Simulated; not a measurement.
# Be18O17N, r2SCAN: a self-consistent calculation at fixed positions

Program: an electronic-structure code (development build), plane waves with its own PAW datasets. The cell is a crystal's, with a point defect. It was generated, and needn't be a real material.

## Input

Lengths are in Å, energies in eV and positions fractional. Keys for the starting density, mixing and convergence are left out.

```yaml
crystal:
  lattice:
    - [8.11754258, 0.0, 0.0]
    - [-4.05877129, 7.02999809, 0.0]
    - [0.0, 0.0, 4.36994376]
  atoms:
    - { symbol: Be, position: [0.111111111, 0.888888889, 0.0] }
    - { symbol: Be, position: [0.111111111, 0.222222222, 0.0] }
    - { symbol: Be, position: [0.111111111, 0.555555556, 0.0] }
    - { symbol: Be, position: [0.444444444, 0.888888889, 0.0] }
    - { symbol: Be, position: [0.444444444, 0.222222222, 0.0] }
    - { symbol: Be, position: [0.444444444, 0.555555556, 0.0] }
    - { symbol: Be, position: [0.777777778, 0.888888889, 0.0] }
    - { symbol: Be, position: [0.777777778, 0.222222222, 0.0] }
    - { symbol: Be, position: [0.777777778, 0.555555556, 0.0] }
    - { symbol: Be, position: [0.222222222, 0.777777778, 0.5] }
    - { symbol: Be, position: [0.222222222, 0.111111111, 0.5] }
    - { symbol: Be, position: [0.222222222, 0.444444444, 0.5] }
    - { symbol: Be, position: [0.555555556, 0.777777778, 0.5] }
    - { symbol: Be, position: [0.555555556, 0.111111111, 0.5] }
    - { symbol: Be, position: [0.555555556, 0.444444444, 0.5] }
    - { symbol: Be, position: [0.888888889, 0.777777778, 0.5] }
    - { symbol: Be, position: [0.888888889, 0.111111111, 0.5] }
    - { symbol: Be, position: [0.888888889, 0.444444444, 0.5] }
    - { symbol: O, position: [0.111111111, 0.888888889, 0.379] }
    - { symbol: O, position: [0.111111111, 0.222222222, 0.379] }
    - { symbol: O, position: [0.111111111, 0.555555556, 0.379] }
    - { symbol: O, position: [0.444444444, 0.888888889, 0.379] }
    - { symbol: O, position: [0.444444444, 0.222222222, 0.379] }
    - { symbol: O, position: [0.444444444, 0.555555556, 0.379] }
    - { symbol: O, position: [0.777777778, 0.888888889, 0.379] }
    - { symbol: O, position: [0.777777778, 0.222222222, 0.379] }
    - { symbol: O, position: [0.777777778, 0.555555556, 0.379] }
    - { symbol: O, position: [0.222222222, 0.777777778, 0.879] }
    - { symbol: O, position: [0.222222222, 0.111111111, 0.879] }
    - { symbol: O, position: [0.222222222, 0.444444444, 0.879] }
    - { symbol: O, position: [0.555555556, 0.777777778, 0.879] }
    - { symbol: O, position: [0.555555556, 0.111111111, 0.879] }
    - { symbol: O, position: [0.555555556, 0.444444444, 0.879] }
    - { symbol: O, position: [0.888888889, 0.777777778, 0.879] }
    - { symbol: O, position: [0.888888889, 0.111111111, 0.879] }
    - { symbol: "N", position: [0.888888889, 0.444444444, 0.879], spin: 1.0 }
kpoints:
  mp_grid: { grid: [3, 3, 4], shift: [0.0, 0.0, 0.5] }
magnetization:
  spin_polarized: true
scf:
  occupations: { method: gaussian, width: 0.0175 }
hamiltonian:
  pseudopotentials: { kind: paw }
  xc: r2scan
basis:
  ecutwfc: 500
```

## Result

- Free energy: -11787.1264 eV per cell, -327.4202 eV per atom (its zero depends on the PAW datasets)
- Energy extrapolated to zero smearing: -11787.1264 eV per cell
- Valence electrons: 143
- k-points at the start of the run: 18 (the crystal's symmetry wasn't imposed)
- Spin: collinear
- Total spin moment of the cell: about 1.0 μB

Electrons near each atom are the smooth valence density's integral over a sphere (radii in Å: Be 1.31, O 0.95, N 1.02). The spheres may overlap, only waves up to 11 Å⁻¹ are summed, and the values aren't ionic charges. The spin moments are the program's own, from other spheres that don't overlap.

| Atom | Electrons | Spin moment, μB |
|---|---|---|
| Be 1 | 4.38 | 0.00 |
| Be 2 | 4.38 | 0.00 |
| Be 3 | 4.38 | 0.01 |
| Be 4 | 4.39 | 0.00 |
| Be 5 | 4.38 | 0.00 |
| Be 6 | 4.39 | 0.00 |
| Be 7 | 4.39 | 0.00 |
| Be 8 | 4.41 | 0.00 |
| Be 9 | 4.37 | 0.01 |
| Be 10 | 4.38 | 0.00 |
| Be 11 | 4.38 | 0.00 |
| Be 12 | 4.38 | 0.00 |
| Be 13 | 4.39 | 0.00 |
| Be 14 | 4.38 | 0.00 |
| Be 15 | 4.38 | 0.00 |
| Be 16 | 4.38 | 0.00 |
| Be 17 | 4.38 | 0.00 |
| Be 18 | 4.30 | 0.03 |
| O 19 | 5.97 | 0.00 |
| O 20 | 5.97 | 0.00 |
| O 21 | 5.96 | 0.05 |
| O 22 | 5.97 | 0.00 |
| O 23 | 5.97 | 0.00 |
| O 24 | 5.97 | 0.00 |
| O 25 | 5.97 | 0.00 |
| O 26 | 5.95 | 0.05 |
| O 27 | 5.96 | 0.05 |
| O 28 | 5.97 | 0.01 |
| O 29 | 5.97 | 0.00 |
| O 30 | 5.97 | 0.00 |
| O 31 | 5.97 | 0.00 |
| O 32 | 5.97 | 0.01 |
| O 33 | 5.97 | 0.00 |
| O 34 | 5.97 | 0.01 |
| O 35 | 5.97 | 0.01 |
| N 36 | 5.12 | 0.45 |

Long-wave Fourier components of the smooth valence density, as its integral over the cell times exp(-iG·r), in electrons:

| h k l | d, Å | Re | Im |
|---|---|---|---|
| 1 0 0 | 7.030 | -0.78 | -0.66 |
| 1 -1 0 | 7.030 | 0.96 | 0.34 |
| 0 1 0 | 7.030 | 0.94 | 0.34 |
| 0 0 1 | 4.370 | -0.64 | -0.63 |
| 2 -1 0 | 4.059 | 0.53 | 0.91 |
| 1 1 0 | 4.059 | 0.52 | 0.89 |
| 1 -2 0 | 4.059 | -1.03 | 0.00 |
| 1 0 1 | 3.711 | -0.10 | -0.93 |
| 1 0 -1 | 3.711 | -0.99 | 0.09 |
| 1 -1 1 | 3.711 | 0.42 | 0.90 |
| 1 -1 -1 | 3.711 | 0.86 | -0.38 |
| 0 1 1 | 3.711 | 0.38 | 0.81 |
| 0 1 -1 | 3.711 | 0.91 | -0.42 |
| 2 0 0 | 3.515 | -0.16 | -1.05 |

This state isn't known to be the ground state.
